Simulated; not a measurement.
# Sr2Cu3S2O2, PBE: a self-consistent calculation at fixed positions

Program: an electronic-structure code (development build), plane waves with its own PAW datasets. The cell is disordered. It was generated, and needn't be a real material.

## Input

Lengths are in Å, energies in eV and positions fractional. Keys for the starting density, mixing and convergence are left out.

```yaml
crystal:
  lattice:
    - [4.308538, -0.620938, -0.289787]
    - [-0.16846, 5.822925, -0.826653]
    - [0.238969, -0.508154, 5.917923]
  atoms:
    - { symbol: Sr, position: [0.549525, 0.7414, 0.88004] }
    - { symbol: Sr, position: [0.255224, 0.172139, 0.734112] }
    - { symbol: Cu, position: [0.060061, 0.590152, 0.512549] }
    - { symbol: S, position: [0.693737, 0.918602, 0.497703] }
    - { symbol: S, position: [0.558262, 0.366587, 0.400386] }
    - { symbol: Cu, position: [0.982235, 0.158522, 0.279999] }
    - { symbol: Cu, position: [0.955798, 0.487725, 0.078481] }
    - { symbol: O, position: [0.412354, 0.113021, 0.126746] }
    - { symbol: O, position: [0.192265, 0.876846, 0.349949] }
kpoints:
  mp_grid: { grid: [4, 3, 3], shift: [0.0, 0.5, 0.5] }
magnetization:
  spin_polarized: false
scf:
  occupations: { method: fermi_dirac }
  lower_state_search: "off"
hamiltonian:
  pseudopotentials: { kind: paw }
  xc: pbe
basis:
  ecutwfc: 420
```

## Result

- Free energy: -29899.2584 eV per cell, -3322.1398 eV per atom (its zero depends on the PAW datasets)
- Energy extrapolated to zero smearing: -29899.2013 eV per cell
- Valence electrons: 101
- k-points at the start of the run: 19
- Spin: not polarised

Electrons near each atom are the smooth valence density's integral over a sphere (radii in Å: Sr 1.40, Cu 1.40, S 1.32, O 0.95). The spheres may overlap, only waves up to 11 Å⁻¹ are summed, and the values aren't ionic charges.

| Atom | Electrons |
|---|---|
| Sr 1 | 8.15 |
| Sr 2 | 8.24 |
| Cu 3 | 18.55 |
| S 4 | 5.34 |
| S 5 | 5.40 |
| Cu 6 | 18.71 |
| Cu 7 | 18.35 |
| O 8 | 5.57 |
| O 9 | 5.48 |

Long-wave Fourier components of the smooth valence density, as its integral over the cell times exp(-iG·r), in electrons:

| h k l | d, Å | Re | Im |
|---|---|---|---|
| 0 0 1 | 5.783 | -8.55 | -22.4 |
| 0 1 0 | 5.651 | -10.3 | -6.70 |
| 0 1 -1 | 4.609 | 11.2 | -2.53 |
| 1 0 0 | 4.301 | 33.5 | -6.61 |
| 1 -1 0 | 3.737 | -18.8 | 1.56 |
| 0 1 1 | 3.643 | -17.2 | -10.1 |
| 1 0 -1 | 3.541 | -11.8 | 29.1 |
| 1 0 1 | 3.368 | -4.52 | -13.4 |
| 1 -1 1 | 3.304 | 3.13 | 6.76 |
| 1 1 0 | 3.176 | -19.2 | -9.75 |
| 1 1 -1 | 3.005 | -1.40 | -8.43 |
| 1 -1 -1 | 2.996 | -3.35 | -6.30 |
| 0 0 2 | 2.892 | 6.57 | -3.43 |
| 0 1 -2 | 2.855 | -23.8 | 7.62 |

This state isn't known to be the ground state.
